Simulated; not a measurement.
# O8Cr3K, PBE: a self-consistent calculation at fixed positions

Program: an electronic-structure code (development build), plane waves with its own PAW datasets. The cell is strained, with displaced atoms. It was generated, and needn't be a real material.

## Input

Lengths are in Å, energies in eV and positions fractional. Keys for the starting density, mixing and convergence are left out.

```yaml
crystal:
  lattice:
    - [4.462048, 2.807273, -0.047108]
    - [4.330776, -2.600902, -0.123281]
    - [1.055929, -0.084516, -7.950142]
  atoms:
    - { symbol: O, position: [0.24861, 0.222668, 0.437671] }
    - { symbol: O, position: [0.790145, 0.771553, 0.543958] }
    - { symbol: O, position: [0.274724, 0.746576, 0.692573] }
    - { symbol: O, position: [0.228734, 0.709006, 0.315935] }
    - { symbol: O, position: [0.750761, 0.197754, 0.317702] }
    - { symbol: O, position: [0.804471, 0.261806, 0.690762] }
    - { symbol: Cr, position: [0.986539, 0.009228, 0.481583] }
    - { symbol: Cr, position: [0.614544, 0.641911, 0.688993] }
    - { symbol: Cr, position: [0.379196, 0.357451, 0.288438] }
    - { symbol: K, position: [0.006607, 0.986851, 0.983861] }
    - { symbol: O, position: [0.668032, 0.684532, 0.877764] }
    - { symbol: O, position: [0.319278, 0.331736, 0.090403] }
kpoints:
  mp_grid: { grid: [4, 4, 3], shift: [0.5, 0.0, 0.5] }
magnetization:
  spin_polarized: false
scf:
  occupations: { method: fermi_dirac }
  lower_state_search: "off"
hamiltonian:
  pseudopotentials: { kind: paw }
  xc: pbe
basis:
  ecutwfc: 420
```

## Result

- Free energy: -16211.4034 eV per cell, -1350.9503 eV per atom (its zero depends on the PAW datasets)
- Energy extrapolated to zero smearing: -16211.2666 eV per cell
- Valence electrons: 99
- k-points at the start of the run: 24
- Spin: not polarised

Electrons near each atom are the smooth valence density's integral over a sphere (radii in Å: O 0.95, Cr 1.40, K 1.40). The spheres may overlap, only waves up to 11 Å⁻¹ are summed, and the values aren't ionic charges.

| Atom | Electrons |
|---|---|
| O 1 | 5.83 |
| O 2 | 5.75 |
| O 3 | 5.72 |
| O 4 | 5.74 |
| O 5 | 5.72 |
| O 6 | 5.64 |
| Cr 7 | 14.01 |
| Cr 8 | 16.72 |
| Cr 9 | 16.82 |
| K 10 | 7.82 |
| O 11 | 5.62 |
| O 12 | 5.58 |

Long-wave Fourier components of the smooth valence density, as its integral over the cell times exp(-iG·r), in electrons:

| h k l | d, Å | Re | Im |
|---|---|---|---|
| 0 0 1 | 7.926 | -23.4 | -0.66 |
| 1 0 0 | 4.696 | -0.47 | -0.21 |
| 0 1 0 | 4.485 | 0.47 | 0.24 |
| 1 1 0 | 4.343 | 19.8 | 2.55 |
| 1 0 1 | 4.145 | -27.6 | -3.50 |
| 0 1 1 | 4.087 | -30.3 | -1.89 |
| 1 1 1 | 4.078 | 23.4 | 0.82 |
| 0 0 2 | 3.963 | -4.81 | 3.40 |
| 1 0 -1 | 3.943 | 17.0 | -2.31 |
| 0 1 -1 | 3.743 | 18.8 | 0.78 |
| 1 1 -1 | 3.586 | -35.5 | 0.14 |
| 1 1 2 | 3.177 | -11.5 | 3.43 |
| 0 1 2 | 3.133 | 30.2 | 5.66 |
| 1 0 2 | 3.118 | 29.2 | 4.80 |

This state isn't known to be the ground state.
